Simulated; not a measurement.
# ReCu2Se4Cd, RPBE: a self-consistent calculation at fixed positions

Program: an electronic-structure code (development build), plane waves with its own PAW datasets. The cell is a known structure type with other elements put in, at an estimated volume. It was generated, and needn't be a real material.

## Input

Lengths are in Å, energies in eV and positions fractional. Keys for the starting density, mixing and convergence are left out.

```yaml
crystal:
  lattice:
    - [0.0, 5.765581, 0.0]
    - [5.765581, 0.0, 0.0]
    - [2.88279, 2.88279, -5.543361]
  atoms:
    - { symbol: Re, position: [0.5, 0.5, 0.0] }
    - { symbol: Cu, position: [0.25, 0.75, 0.5] }
    - { symbol: Cu, position: [0.75, 0.25, 0.5] }
    - { symbol: Se, position: [0.4042, 0.4042, 0.7326] }
    - { symbol: Se, position: [0.5958, 0.1368, 0.2674] }
    - { symbol: Se, position: [0.8632, 0.8632, 0.7326] }
    - { symbol: Se, position: [0.1368, 0.5958, 0.2674] }
    - { symbol: Cd, position: [0.0, 0.0, 0.0] }
kpoints:
  mp_grid: { grid: [4, 4, 3], shift: [0.5, 0.5, 0.0] }
magnetization:
  spin_polarized: false
scf:
  occupations: { method: fermi_dirac }
  lower_state_search: "off"
hamiltonian:
  pseudopotentials: { kind: paw }
  xc: rpbe
basis:
  ecutwfc: 420
```

## Result

- Free energy: -54305.5643 eV per cell, -6788.1955 eV per atom (its zero depends on the PAW datasets)
- Energy extrapolated to zero smearing: -54305.4938 eV per cell
- Valence electrons: 137
- k-points at the start of the run: 16
- Spin: not polarised

Electrons near each atom are the smooth valence density's integral over a sphere (radii in Å: Re 1.40, Cu 1.40, Se 1.40, Cd 1.40). The spheres may overlap, only waves up to 11 Å⁻¹ are summed, and the values aren't ionic charges.

| Atom | Electrons |
|---|---|
| Re 1 | 13.74 |
| Cu 2 | 18.57 |
| Cu 3 | 18.57 |
| Se 4 | 15.23 |
| Se 5 | 15.23 |
| Se 6 | 15.23 |
| Se 7 | 15.23 |
| Cd 8 | 18.75 |

Long-wave Fourier components of the smooth valence density, as its integral over the cell times exp(-iG·r), in electrons:

| h k l | d, Å | Re | Im |
|---|---|---|---|
| 0 0 1 | 5.543 | -11.1 | 0.00 |
| 0 1 0 | 5.115 | 0.42 | 0.00 |
| 0 1 1 | 5.115 | 0.42 | 0.00 |
| 1 0 0 | 5.115 | 0.42 | 0.00 |
| 1 0 1 | 5.115 | 0.42 | 0.00 |
| 1 1 1 | 4.077 | -5.31 | 0.00 |
| 1 -1 0 | 4.077 | -5.31 | 0.00 |
| 1 1 2 | 3.284 | 53.3 | -45.0 |
| 1 1 0 | 3.284 | 53.3 | 45.0 |
| 1 -1 1 | 3.284 | 53.3 | 45.0 |
| 1 -1 -1 | 3.284 | 53.3 | -45.0 |
| 0 1 2 | 3.111 | 9.93 | 0.00 |
| 0 1 -1 | 3.111 | 9.93 | 0.00 |
| 1 0 2 | 3.111 | 9.93 | 0.00 |

This state isn't known to be the ground state.
